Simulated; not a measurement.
# LaO4BrBi2, a composed functional: a self-consistent calculation at fixed positions

Program: an electronic-structure code (development build), plane waves with its own PAW datasets. The cell is a known structure type with other elements put in, at an estimated volume. It was generated, and needn't be a real material.

## Input

Lengths are in Å, energies in eV and positions fractional. Keys for the starting density, mixing and convergence are left out.

```yaml
crystal:
  lattice:
    - [3.896221, 0.0, 0.0]
    - [0.0, 3.896221, 0.0]
    - [0.0, 0.0, 9.195147]
  atoms:
    - { symbol: La, position: [0.0, 0.0, 0.0] }
    - { symbol: O, position: [0.5, 0.0, 0.846] }
    - { symbol: O, position: [0.0, 0.5, 0.846] }
    - { symbol: O, position: [0.5, 0.0, 0.154] }
    - { symbol: O, position: [0.0, 0.5, 0.154] }
    - { symbol: Br, position: [0.0, 0.0, 0.5] }
    - { symbol: Bi, position: [0.5, 0.5, 0.7271] }
    - { symbol: Bi, position: [0.5, 0.5, 0.2729] }
kpoints:
  mp_grid: { grid: [5, 5, 2], shift: [0.0, 0.0, 0.5] }
magnetization:
  spin_polarized: false
scf:
  occupations: { method: cold, width: 0.0264 }
  lower_state_search: "off"
hamiltonian:
  pseudopotentials: { kind: paw }
  xc: { exchange: rpw86, correlation: pbe }
basis:
  ecutwfc: 420
```

## Result

- Free energy: -36386.7883 eV per cell, -4548.3485 eV per atom (its zero depends on the PAW datasets)
- Energy extrapolated to zero smearing: -36386.7883 eV per cell
- Valence electrons: 72
- k-points at the start of the run: 6
- Spin: not polarised

Electrons near each atom are the smooth valence density's integral over a sphere (radii in Å: La 1.40, O 0.95, Br 1.40, Bi 1.40). The spheres may overlap, only waves up to 11 Å⁻¹ are summed, and the values aren't ionic charges.

| Atom | Electrons |
|---|---|
| La 1 | 8.41 |
| O 2 | 5.74 |
| O 3 | 5.74 |
| O 4 | 5.74 |
| O 5 | 5.74 |
| Br 6 | 6.08 |
| Bi 7 | 12.73 |
| Bi 8 | 12.73 |

Long-wave Fourier components of the smooth valence density, as its integral over the cell times exp(-iG·r), in electrons:

| h k l | d, Å | Re | Im |
|---|---|---|---|
| 0 0 1 | 9.195 | 12.6 | 0.00 |
| 0 0 2 | 4.598 | -16.8 | 0.00 |
| 0 1 0 | 3.896 | -9.39 | 0.00 |
| 1 0 0 | 3.896 | -9.39 | 0.00 |
| 0 1 1 | 3.587 | 4.32 | 0.00 |
| 0 1 -1 | 3.587 | 4.32 | 0.00 |
| 1 0 1 | 3.587 | 4.32 | 0.00 |
| 1 0 -1 | 3.587 | 4.32 | 0.00 |
| 0 0 3 | 3.065 | -9.91 | 0.00 |
| 0 1 2 | 2.972 | 21.7 | 0.00 |
| 0 1 -2 | 2.972 | 21.7 | 0.00 |
| 1 0 2 | 2.972 | 21.7 | 0.00 |
| 1 0 -2 | 2.972 | 21.7 | 0.00 |
| 1 1 0 | 2.755 | 2.98 | 0.00 |

This state isn't known to be the ground state.
